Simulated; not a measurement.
# Pb2Ag2Br2O2, PBE: a self-consistent calculation at fixed positions

Program: an electronic-structure code (development build), plane waves with its own PAW datasets. The cell is strained, with displaced atoms. It was generated, and needn't be a real material.

## Input

Lengths are in Å, energies in eV and positions fractional. Keys for the starting density, mixing and convergence are left out.

```yaml
crystal:
  lattice:
    - [3.904101, 0.0032, 0.001847]
    - [0.0032, 4.105769, -0.040825]
    - [0.005135, -0.113523, 11.305578]
  atoms:
    - { symbol: Pb, position: [0.26193, 0.254174, 0.915825] }
    - { symbol: Pb, position: [0.779833, 0.750074, 0.107367] }
    - { symbol: Ag, position: [0.280077, 0.306433, 0.334274] }
    - { symbol: Ag, position: [0.811628, 0.777899, 0.650705] }
    - { symbol: Br, position: [0.259585, 0.258907, 0.605679] }
    - { symbol: Br, position: [0.763762, 0.768521, 0.410486] }
    - { symbol: O, position: [0.760624, 0.246149, 0.011909] }
    - { symbol: O, position: [0.207657, 0.783292, 0.991402] }
kpoints:
  mp_grid: { grid: [5, 5, 2], shift: [0.5, 0.0, 0.5] }
magnetization:
  spin_polarized: false
scf:
  occupations: { method: fermi_dirac }
  lower_state_search: "off"
hamiltonian:
  pseudopotentials: { kind: paw }
  xc: pbe
basis:
  ecutwfc: 420
```

## Result

- Free energy: -45693.9835 eV per cell, -5711.7479 eV per atom (its zero depends on the PAW datasets)
- Energy extrapolated to zero smearing: -45693.9799 eV per cell
- Valence electrons: 92
- k-points at the start of the run: 25
- Spin: not polarised

Electrons near each atom are the smooth valence density's integral over a sphere (radii in Å: Pb 1.40, Ag 1.40, Br 1.40, O 0.95). The spheres may overlap, only waves up to 11 Å⁻¹ are summed, and the values aren't ionic charges.

| Atom | Electrons |
|---|---|
| Pb 1 | 12.13 |
| Pb 2 | 12.04 |
| Ag 3 | 17.80 |
| Ag 4 | 17.88 |
| Br 5 | 6.08 |
| Br 6 | 6.07 |
| O 7 | 5.68 |
| O 8 | 5.70 |

Long-wave Fourier components of the smooth valence density, as its integral over the cell times exp(-iG·r), in electrons:

| h k l | d, Å | Re | Im |
|---|---|---|---|
| 0 0 1 | 11.304 | 2.76 | -2.07 |
| 0 0 2 | 5.652 | 9.36 | -3.03 |
| 0 1 0 | 4.105 | -1.41 | 0.55 |
| 1 0 0 | 3.904 | 5.60 | -0.81 |
| 0 1 -1 | 3.884 | 10.7 | -8.58 |
| 0 1 1 | 3.834 | -7.04 | 3.39 |
| 0 0 3 | 3.768 | 36.1 | 4.39 |
| 1 0 1 | 3.691 | -7.13 | 3.54 |
| 1 0 -1 | 3.689 | 8.02 | -6.63 |
| 0 1 -2 | 3.353 | -28.9 | 6.26 |
| 0 1 2 | 3.290 | 33.9 | -5.61 |
| 1 0 2 | 3.214 | 34.2 | -7.33 |
| 1 0 -2 | 3.211 | -31.6 | 9.35 |
| 1 1 0 | 2.831 | -30.8 | 15.7 |

This state isn't known to be the ground state.
